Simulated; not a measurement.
# Tl4Nd2Au2, r2SCAN: a self-consistent calculation at fixed positions

Program: an electronic-structure code (development build), plane waves with its own PAW datasets. The cell is a known structure type with other elements put in, at an estimated volume. It was generated, and needn't be a real material.

## Input

Lengths are in Å, energies in eV and positions fractional. Keys for the starting density, mixing and convergence are left out.

```yaml
crystal:
  lattice:
    - [4.49007687, 0.0, 0.0]
    - [0.0, 4.49007687, 0.0]
    - [0.0, 0.0, 9.61922478]
  atoms:
    - { symbol: Tl, position: [0.25, 0.25, 0.8174], spin: 0.0 }
    - { symbol: Tl, position: [0.75, 0.75, 0.1826], spin: 0.0 }
    - { symbol: Nd, position: [0.75, 0.75, 0.7617], spin: 3.0 }
    - { symbol: Nd, position: [0.25, 0.25, 0.2383], spin: 3.0 }
    - { symbol: Tl, position: [0.75, 0.25, 0.5], spin: 0.0 }
    - { symbol: Tl, position: [0.25, 0.75, 0.5], spin: 0.0 }
    - { symbol: Au, position: [0.75, 0.25, 0.0], spin: 0.0 }
    - { symbol: Au, position: [0.25, 0.75, 0.0], spin: 0.0 }
kpoints:
  mp_grid: { grid: [4, 4, 2], shift: [0.0, 0.0, 0.0] }
magnetization:
  spin_polarized: true
scf:
  occupations: { method: fermi_dirac, width: 0.1407 }
hamiltonian:
  pseudopotentials: { kind: paw }
  xc: r2scan
basis:
  ecutwfc: 500
```

## Result

- Free energy: -86854.7283 eV per cell, -10856.8410 eV per atom (its zero depends on the PAW datasets)
- Energy extrapolated to zero smearing: -86854.4536 eV per cell
- Valence electrons: 118
- k-points at the start of the run: 20 (the crystal's symmetry wasn't imposed)
- Spin: collinear
- Total spin moment of the cell: about 8.1 μB

Electrons near each atom are the smooth valence density's integral over a sphere (radii in Å: Tl 1.40, Nd 1.40, Au 1.40). The spheres may overlap, only waves up to 11 Å⁻¹ are summed, and the values aren't ionic charges. The spin moments are the program's own, from other spheres that don't overlap.

| Atom | Electrons | Spin moment, μB |
|---|---|---|
| Tl 1 | 11.48 | 0.03 |
| Tl 2 | 11.48 | 0.03 |
| Nd 3 | 11.58 | 3.49 |
| Nd 4 | 11.58 | 3.49 |
| Tl 5 | 11.36 | 0.07 |
| Tl 6 | 11.36 | 0.07 |
| Au 7 | 17.97 | 0.02 |
| Au 8 | 17.97 | 0.02 |

Long-wave Fourier components of the smooth valence density, as its integral over the cell times exp(-iG·r), in electrons:

| h k l | d, Å | Re | Im |
|---|---|---|---|
| 0 0 1 | 9.619 | 23.7 | 0.00 |
| 0 0 2 | 4.810 | 18.0 | 0.00 |
| 0 1 1 | 4.069 | -1.29 | 0.00 |
| 0 1 -1 | 4.069 | 1.29 | 0.00 |
| 1 0 1 | 4.069 | -1.29 | 0.00 |
| 1 0 -1 | 4.069 | 1.29 | 0.00 |
| 0 1 2 | 3.282 | 9.11 | 0.00 |
| 0 1 -2 | 3.282 | -9.11 | 0.00 |
| 1 0 2 | 3.282 | 9.11 | 0.00 |
| 1 0 -2 | 3.282 | -9.11 | 0.00 |
| 0 0 3 | 3.206 | -7.41 | 0.00 |
| 1 1 0 | 3.175 | 10.7 | 0.00 |
| 1 -1 0 | 3.175 | -10.7 | 0.00 |
| 1 1 1 | 3.015 | 3.08 | 0.00 |

This state isn't known to be the ground state. An open f shell has many self-consistent states, and a run often ends in a higher one.
